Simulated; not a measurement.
# U2, PBE: a self-consistent calculation at fixed positions

Program: an electronic-structure code (development build), plane waves with its own PAW datasets. The cell matches entry 1539736 of the Crystallography Open Database, at 1.036 times its volume per atom.

## Input

Lengths are in Å, energies in eV and positions fractional. Keys for the starting density, mixing and convergence are left out.

```yaml
crystal:
  lattice:
    - [0.0, 0.0, 3.57340731]
    - [3.57340731, 0.0, 0.0]
    - [0.0, 3.57340731, 0.0]
  atoms:
    - { symbol: U, position: [0.0, 0.0, 0.0], spin: 2.0 }
    - { symbol: U, position: [0.5, 0.5, 0.5], spin: 2.0 }
kpoints:
  mp_grid: { grid: [5, 5, 5], shift: [0.5, 0.5, 0.5] }
magnetization:
  spin_polarized: true
scf:
  occupations: { method: fermi_dirac }
hamiltonian:
  pseudopotentials: { kind: paw }
  xc: pbe
basis:
  ecutwfc: 420
```

## Result

- Free energy: -28180.4358 eV per cell, -14090.2179 eV per atom (its zero depends on the PAW datasets)
- Energy extrapolated to zero smearing: -28180.2951 eV per cell
- Valence electrons: 28
- k-points at the start of the run: 10
- Spin: collinear
- Total spin moment of the cell: about 0.3 μB

Electrons near each atom are the smooth valence density's integral over a sphere (radii in Å: U 1.40). The spheres may overlap, only waves up to 11 Å⁻¹ are summed, and the values aren't ionic charges. The spin moments are the program's own, from other spheres that don't overlap.

| Atom | Electrons | Spin moment, μB |
|---|---|---|
| U 1 | 11.27 | 0.15 |
| U 2 | 11.27 | 0.15 |

Long-wave Fourier components of the smooth valence density, as the integral over the cell of the density times exp(-iG·r), in electrons:

| h k l | d, Å | Re | Im |
|---|---|---|---|
| 0 1 1 | 2.527 | 7.63 | 0.00 |
| 0 1 -1 | 2.527 | 7.63 | 0.00 |
| 1 0 1 | 2.527 | 7.63 | 0.00 |
| 1 0 -1 | 2.527 | 7.63 | 0.00 |
| 1 1 0 | 2.527 | 7.63 | 0.00 |
| 1 -1 0 | 2.527 | 7.63 | 0.00 |
| 0 0 2 | 1.787 | 2.30 | 0.00 |
| 0 2 0 | 1.787 | 2.30 | 0.00 |
| 2 0 0 | 1.787 | 2.30 | 0.00 |
| 1 1 2 | 1.459 | 0.32 | 0.00 |
| 1 1 -2 | 1.459 | 0.32 | 0.00 |
| 1 2 1 | 1.459 | 0.32 | 0.00 |
| 1 2 -1 | 1.459 | 0.32 | 0.00 |
| 1 -2 1 | 1.459 | 0.32 | 0.00 |

This state isn't known to be the ground state. An open f shell has many self-consistent states, and a run often ends in a higher one.
